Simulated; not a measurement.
# TiS2Nb, a composed functional: a self-consistent calculation at fixed positions

Program: an electronic-structure code (development build), plane waves with its own PAW datasets. The cell is a known structure type with other elements put in, then strained and with its atoms displaced. It was generated, and needn't be a real material.

## Input

Lengths are in Å, energies in eV and positions fractional. Keys for the starting density, mixing and convergence are left out.

```yaml
crystal:
  lattice:
    - [1.802688, 3.081492, -0.071374]
    - [-1.582937, 2.954618, -0.104896]
    - [0.059967, -0.182059, 6.520706]
  atoms:
    - { symbol: Ti, position: [0.086191, 0.93228, 0.974067], spin: 1.0 }
    - { symbol: S, position: [0.351333, 0.2657, 0.243129] }
    - { symbol: S, position: [0.70928, 0.661005, 0.715508] }
    - { symbol: Nb, position: [0.04936, 0.95151, 0.478195], spin: 1.0 }
kpoints:
  mp_grid: { grid: [6, 6, 3], shift: [0, 0, 0] }
magnetization:
  spin_polarized: true
scf:
  occupations: { method: fermi_dirac }
hamiltonian:
  pseudopotentials: { kind: paw }
  xc:
    exchange: pbe
    correlation: pbe
    exx: [{ coeff: 0.218, omega: 0.893 }, { coeff: 0.042 }]
basis:
  ecutwfc: 420
```

## Result

- Free energy: -8862.6031 eV per cell, -2215.6508 eV per atom (its zero depends on the PAW datasets)
- Energy extrapolated to zero smearing: -8862.5630 eV per cell
- Valence electrons: 37
- k-points at the start of the run: 56
- Spin: collinear
- Total spin moment of the cell: about 0.0 μB

Electrons near each atom are the smooth valence density's integral over a sphere (radii in Å: Ti 1.40, S 1.32, Nb 1.40). The spheres may overlap, only waves up to 11 Å⁻¹ are summed, and the values aren't ionic charges. The spin moments are the program's own, from other spheres that don't overlap.

| Atom | Electrons | Spin moment, μB |
|---|---|---|
| Ti 1 | 10.80 | 0.01 |
| S 2 | 5.63 | 0.00 |
| S 3 | 5.62 | 0.00 |
| Nb 4 | 11.49 | 0.00 |

Long-wave Fourier components of the smooth valence density, as its integral over the cell times exp(-iG·r), in electrons:

| h k l | d, Å | Re | Im |
|---|---|---|---|
| 0 0 1 | 6.511 | -1.45 | 0.08 |
| 0 0 2 | 3.256 | 8.74 | 2.97 |
| 1 0 0 | 3.044 | 10.6 | -5.47 |
| 1 1 0 | 3.008 | 10.2 | -1.04 |
| 0 1 0 | 2.856 | 10.9 | 4.42 |
| 1 1 -1 | 2.793 | -2.46 | -0.77 |
| 1 0 -1 | 2.768 | 3.60 | -3.04 |
| 1 0 1 | 2.748 | -3.56 | -1.23 |
| 1 1 1 | 2.672 | 3.78 | 0.07 |
| 0 1 -1 | 2.661 | 4.50 | 1.10 |
| 0 1 1 | 2.572 | -2.97 | -0.05 |
| 1 1 -2 | 2.276 | 11.7 | -4.19 |
| 1 0 -2 | 2.234 | 7.94 | -6.98 |
| 1 0 2 | 2.213 | 11.1 | -1.24 |

This state isn't known to be the ground state.
